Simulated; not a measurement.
# Rb3F6Bi, r2SCAN: a self-consistent calculation at fixed positions

Program: an electronic-structure code (development build), plane waves with its own PAW datasets. The cell is a known structure type with other elements put in, then strained and with its atoms displaced. It was generated, and needn't be a real material.

## Input

Lengths are in Å, energies in eV and positions fractional. Keys for the starting density, mixing and convergence are left out.

```yaml
crystal:
  lattice:
    - [0.006932, 4.721003, 4.766932]
    - [4.713022, -0.02326, 4.797124]
    - [4.693255, 4.731429, -0.003493]
  atoms:
    - { symbol: Rb, position: [0.507805, 0.507988, 0.49576] }
    - { symbol: F, position: [0.748881, 0.250008, 0.224111] }
    - { symbol: F, position: [0.236367, 0.787852, 0.205407] }
    - { symbol: F, position: [0.224834, 0.767446, 0.767004] }
    - { symbol: F, position: [0.763054, 0.249347, 0.781702] }
    - { symbol: F, position: [0.218069, 0.209426, 0.76955] }
    - { symbol: F, position: [0.765457, 0.773753, 0.224983] }
    - { symbol: Bi, position: [0.983326, 0.007043, 0.00012] }
    - { symbol: Rb, position: [0.244687, 0.267822, 0.233335] }
    - { symbol: Rb, position: [0.738271, 0.754136, 0.758326] }
kpoints:
  mp_grid: { grid: [4, 3, 4], shift: [0.5, 0.0, 0.5] }
magnetization:
  spin_polarized: false
scf:
  occupations: { method: fermi_dirac }
  lower_state_search: "off"
hamiltonian:
  pseudopotentials: { kind: paw }
  xc: r2scan
basis:
  ecutwfc: 500
```

## Result

- Free energy: -27113.1747 eV per cell, -2711.3175 eV per atom (its zero depends on the PAW datasets)
- Energy extrapolated to zero smearing: -27113.1747 eV per cell
- Valence electrons: 84
- k-points at the start of the run: 24
- Spin: not polarised

Electrons near each atom are the smooth valence density's integral over a sphere (radii in Å: Rb 1.40, F 0.96, Bi 1.40). The spheres may overlap, only waves up to 11 Å⁻¹ are summed, and the values aren't ionic charges.

| Atom | Electrons |
|---|---|
| Rb 1 | 7.57 |
| F 2 | 6.74 |
| F 3 | 6.74 |
| F 4 | 6.73 |
| F 5 | 6.76 |
| F 6 | 6.75 |
| F 7 | 6.75 |
| Bi 8 | 12.91 |
| Rb 9 | 7.42 |
| Rb 10 | 7.43 |

Long-wave Fourier components of the smooth valence density, as its integral over the cell times exp(-iG·r), in electrons:

| h k l | d, Å | Re | Im |
|---|---|---|---|
| 0 1 0 | 5.501 | 9.28 | -0.16 |
| 0 0 1 | 5.471 | 12.7 | 0.01 |
| 1 1 1 | 5.466 | 11.6 | 1.40 |
| 1 0 0 | 5.455 | 8.59 | 1.70 |
| 1 1 0 | 4.784 | 18.7 | -2.17 |
| 1 0 1 | 4.738 | 18.5 | 1.81 |
| 0 1 1 | 4.700 | 17.9 | 0.17 |
| 0 1 -1 | 3.378 | 12.7 | -1.23 |
| 1 2 1 | 3.362 | 12.3 | -5.11 |
| 2 1 1 | 3.354 | 12.4 | 2.02 |
| 1 0 -1 | 3.343 | 11.7 | -0.62 |
| 1 -1 0 | 3.341 | 11.5 | -0.55 |
| 1 1 2 | 3.332 | 12.5 | 1.66 |
| 1 2 0 | 2.888 | 0.82 | -0.63 |

This state isn't known to be the ground state.
